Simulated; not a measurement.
# PdCoO2, PBE: a self-consistent calculation at fixed positions

Program: an electronic-structure code (development build), plane waves with its own PAW datasets. The cell is strained, with displaced atoms. It was generated, and needn't be a real material.

## Input

Lengths are in Å, energies in eV and positions fractional. Keys for the starting density, mixing and convergence are left out.

```yaml
crystal:
  lattice:
    - [1.475547, 2.493901, 0.062492]
    - [-1.32316, 2.40592, 0.025681]
    - [0.026321, -1.526629, 5.916025]
  atoms:
    - { symbol: Pd, position: [0.004574, 0.004345, 0.001726] }
    - { symbol: Co, position: [0.509076, 0.485376, 0.499652] }
    - { symbol: O, position: [0.08427, 0.068011, 0.332822] }
    - { symbol: O, position: [0.888846, 0.878217, 0.672133] }
kpoints:
  mp_grid: { grid: [7, 8, 3], shift: [0.0, 0.0, 0.5] }
magnetization:
  spin_polarized: false
scf:
  occupations: { method: fermi_dirac, width: 0.0291 }
  lower_state_search: "off"
hamiltonian:
  pseudopotentials: { kind: paw }
  xc: pbe
basis:
  ecutwfc: 420
```

## Result

- Free energy: -13231.8712 eV per cell, -3307.9678 eV per atom (its zero depends on the PAW datasets)
- Energy extrapolated to zero smearing: -13231.8689 eV per cell
- Valence electrons: 47
- k-points at the start of the run: 85
- Spin: not polarised

Electrons near each atom are the smooth valence density's integral over a sphere (radii in Å: Pd 1.40, Co 1.39, O 0.95). The spheres may overlap, only waves up to 11 Å⁻¹ are summed, and the values aren't ionic charges.

| Atom | Electrons |
|---|---|
| Pd 1 | 17.51 |
| Co 2 | 18.06 |
| O 3 | 5.77 |
| O 4 | 5.73 |

Long-wave Fourier components of the smooth valence density, as its integral over the cell times exp(-iG·r), in electrons:

| h k l | d, Å | Re | Im |
|---|---|---|---|
| 0 0 1 | 5.941 | -4.93 | -0.12 |
| 0 0 2 | 2.971 | 19.4 | -0.05 |
| 1 0 0 | 2.483 | 4.67 | 0.89 |
| 1 1 -1 | 2.411 | 2.98 | 0.50 |
| 1 1 0 | 2.379 | 22.6 | 0.51 |
| 1 0 -1 | 2.377 | 20.9 | -0.72 |
| 0 1 0 | 2.342 | 4.15 | -0.24 |
| 0 1 -1 | 2.287 | 20.0 | 0.93 |
| 1 0 1 | 2.213 | 12.8 | -1.34 |
| 1 1 -2 | 2.113 | 12.0 | -1.74 |
| 0 1 1 | 2.085 | 12.1 | -0.23 |
| 1 1 1 | 2.050 | -8.04 | -2.31 |
| 1 0 -2 | 2.006 | -7.61 | -0.10 |
| 0 0 3 | 1.980 | 3.86 | -0.58 |

This state isn't known to be the ground state.
